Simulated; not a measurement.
# O6Cl2K6C2, PBEsol: a self-consistent calculation at fixed positions

Program: an electronic-structure code (development build), plane waves with its own PAW datasets. The cell is a known structure type with other elements put in, at an estimated volume. It was generated, and needn't be a real material.

## Input

Lengths are in Å, energies in eV and positions fractional. Keys for the starting density, mixing and convergence are left out.

```yaml
crystal:
  lattice:
    - [3.862997, 2.230305, 5.777822]
    - [-3.862997, 2.230305, 5.777822]
    - [0.0, -4.46061, 5.777822]
  atoms:
    - { symbol: O, position: [0.9163, 0.75, 0.5837] }
    - { symbol: O, position: [0.5837, 0.9163, 0.75] }
    - { symbol: O, position: [0.75, 0.5837, 0.9163] }
    - { symbol: O, position: [0.0837, 0.25, 0.4163] }
    - { symbol: O, position: [0.4163, 0.0837, 0.25] }
    - { symbol: O, position: [0.25, 0.4163, 0.0837] }
    - { symbol: Cl, position: [0.0, 0.0, 0.0] }
    - { symbol: Cl, position: [0.5, 0.5, 0.5] }
    - { symbol: K, position: [0.318, 0.75, 0.182] }
    - { symbol: K, position: [0.182, 0.318, 0.75] }
    - { symbol: K, position: [0.75, 0.182, 0.318] }
    - { symbol: K, position: [0.682, 0.25, 0.818] }
    - { symbol: K, position: [0.818, 0.682, 0.25] }
    - { symbol: K, position: [0.25, 0.818, 0.682] }
    - { symbol: C, position: [0.75, 0.75, 0.75] }
    - { symbol: C, position: [0.25, 0.25, 0.25] }
kpoints:
  mp_grid: { grid: [3, 3, 3], shift: [0.5, 0.5, 0.5] }
magnetization:
  spin_polarized: false
scf:
  occupations: { method: fermi_dirac }
  lower_state_search: "off"
hamiltonian:
  pseudopotentials: { kind: paw }
  xc: pbesol
basis:
  ecutwfc: 420
```

## Result

- Free energy: -15087.9954 eV per cell, -942.9997 eV per atom (its zero depends on the PAW datasets)
- Energy extrapolated to zero smearing: -15087.9954 eV per cell
- Valence electrons: 112
- k-points at the start of the run: 6
- Spin: not polarised

Electrons near each atom are the smooth valence density's integral over a sphere (radii in Å: O 0.95, Cl 1.28, K 1.40, C 1.06). The spheres may overlap, only waves up to 11 Å⁻¹ are summed, and the values aren't ionic charges.

| Atom | Electrons |
|---|---|
| O 1 | 5.92 |
| O 2 | 5.92 |
| O 3 | 5.92 |
| O 4 | 5.92 |
| O 5 | 5.92 |
| O 6 | 5.92 |
| Cl 7 | 6.38 |
| Cl 8 | 6.38 |
| K 9 | 7.90 |
| K 10 | 7.90 |
| K 11 | 7.90 |
| K 12 | 7.90 |
| K 13 | 7.90 |
| K 14 | 7.90 |
| C 15 | 6.01 |
| C 16 | 6.01 |

Long-wave Fourier components of the smooth valence density, as its integral over the cell times exp(-iG·r), in electrons:

| h k l | d, Å | Re | Im |
|---|---|---|---|
| 0 1 1 | 5.296 | -5.45 | 0.00 |
| 1 0 1 | 5.296 | -5.45 | 0.00 |
| 1 1 0 | 5.296 | -5.45 | 0.00 |
| 1 0 -1 | 3.863 | 5.28 | 0.00 |
| 0 1 -1 | 3.863 | 5.28 | 0.00 |
| 1 -1 0 | 3.863 | 5.28 | 0.00 |
| 1 1 2 | 3.637 | 24.5 | 0.00 |
| 1 2 1 | 3.637 | 24.5 | 0.00 |
| 2 1 1 | 3.637 | 24.5 | 0.00 |
| 0 1 2 | 3.211 | 8.88 | 0.00 |
| 2 0 1 | 3.211 | 8.88 | 0.00 |
| 0 2 1 | 3.211 | -8.88 | 0.00 |
| 1 0 2 | 3.211 | -8.88 | 0.00 |
| 1 2 0 | 3.211 | 8.88 | 0.00 |

This state isn't known to be the ground state.
